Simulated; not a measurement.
# Fe2O2Cl2, revPBE0: a self-consistent calculation at fixed positions

Program: an electronic-structure code (development build), plane waves with its own PAW datasets. The cell is a known structure type with other elements put in, at an estimated volume. It was generated, and needn't be a real material.

## Input

Lengths are in Å, energies in eV and positions fractional. Keys for the starting density, mixing and convergence are left out.

```yaml
crystal:
  lattice:
    - [3.601333, 0.0, 0.0]
    - [0.0, 3.591385, 0.0]
    - [0.0, 0.0, 7.63045]
  atoms:
    - { symbol: Fe, position: [0.0, 0.5, 0.07], spin: 4.0 }
    - { symbol: Fe, position: [0.5, 0.0, 0.93], spin: 4.0 }
    - { symbol: O, position: [0.0, 0.0, 0.94] }
    - { symbol: O, position: [0.5, 0.5, 0.06] }
    - { symbol: Cl, position: [0.0, 0.0, 0.3] }
    - { symbol: Cl, position: [0.5, 0.5, 0.7] }
kpoints:
  mp_grid: { grid: [5, 5, 3], shift: [0, 0, 0] }
magnetization:
  spin_polarized: true
scf:
  occupations: { method: fermi_dirac, width: 0.0253 }
hamiltonian:
  pseudopotentials: { kind: paw }
  xc: revpbe0
basis:
  ecutwfc: 420
```

## Result

- Free energy: -12266.2715 eV per cell, -2044.3786 eV per atom (its zero depends on the PAW datasets)
- Energy extrapolated to zero smearing: -12266.2715 eV per cell
- Valence electrons: 58
- k-points at the start of the run: 18
- Spin: collinear
- Total spin moment of the cell: about 10.0 μB

Electrons near each atom are the smooth valence density's integral over a sphere (radii in Å: Fe 1.40, O 0.95, Cl 1.28). The spheres may overlap, only waves up to 11 Å⁻¹ are summed, and the values aren't ionic charges. The spin moments are the program's own, from other spheres that don't overlap.

| Atom | Electrons | Spin moment, μB |
|---|---|---|
| Fe 1 | 16.23 | 3.78 |
| Fe 2 | 16.23 | 3.78 |
| O 3 | 5.93 | 0.42 |
| O 4 | 5.93 | 0.42 |
| Cl 5 | 6.22 | 0.26 |
| Cl 6 | 6.22 | 0.26 |

Long-wave Fourier components of the smooth valence density, as its integral over the cell times exp(-iG·r), in electrons:

| h k l | d, Å | Re | Im |
|---|---|---|---|
| 0 0 1 | 7.630 | 33.5 | 0.00 |
| 0 0 2 | 3.815 | 15.7 | 0.00 |
| 1 0 1 | 3.257 | 0.00 | -13.8 |
| 1 0 -1 | 3.257 | 0.00 | 13.8 |
| 0 1 1 | 3.249 | 0.00 | 5.86 |
| 0 1 -1 | 3.249 | 0.00 | -5.86 |
| 1 0 2 | 2.619 | 0.00 | -7.15 |
| 1 0 -2 | 2.619 | 0.00 | 7.15 |
| 0 1 2 | 2.615 | 0.00 | 24.7 |
| 0 1 -2 | 2.615 | 0.00 | -24.7 |
| 0 0 3 | 2.543 | 12.6 | 0.00 |
| 1 1 0 | 2.543 | -6.78 | 0.00 |
| 1 -1 0 | 2.543 | -6.78 | 0.00 |
| 1 1 1 | 2.413 | -11.9 | 0.00 |

This state isn't known to be the ground state. A hybrid can settle in a wrong state on a partly filled d or f shell, so these values are doubtful.
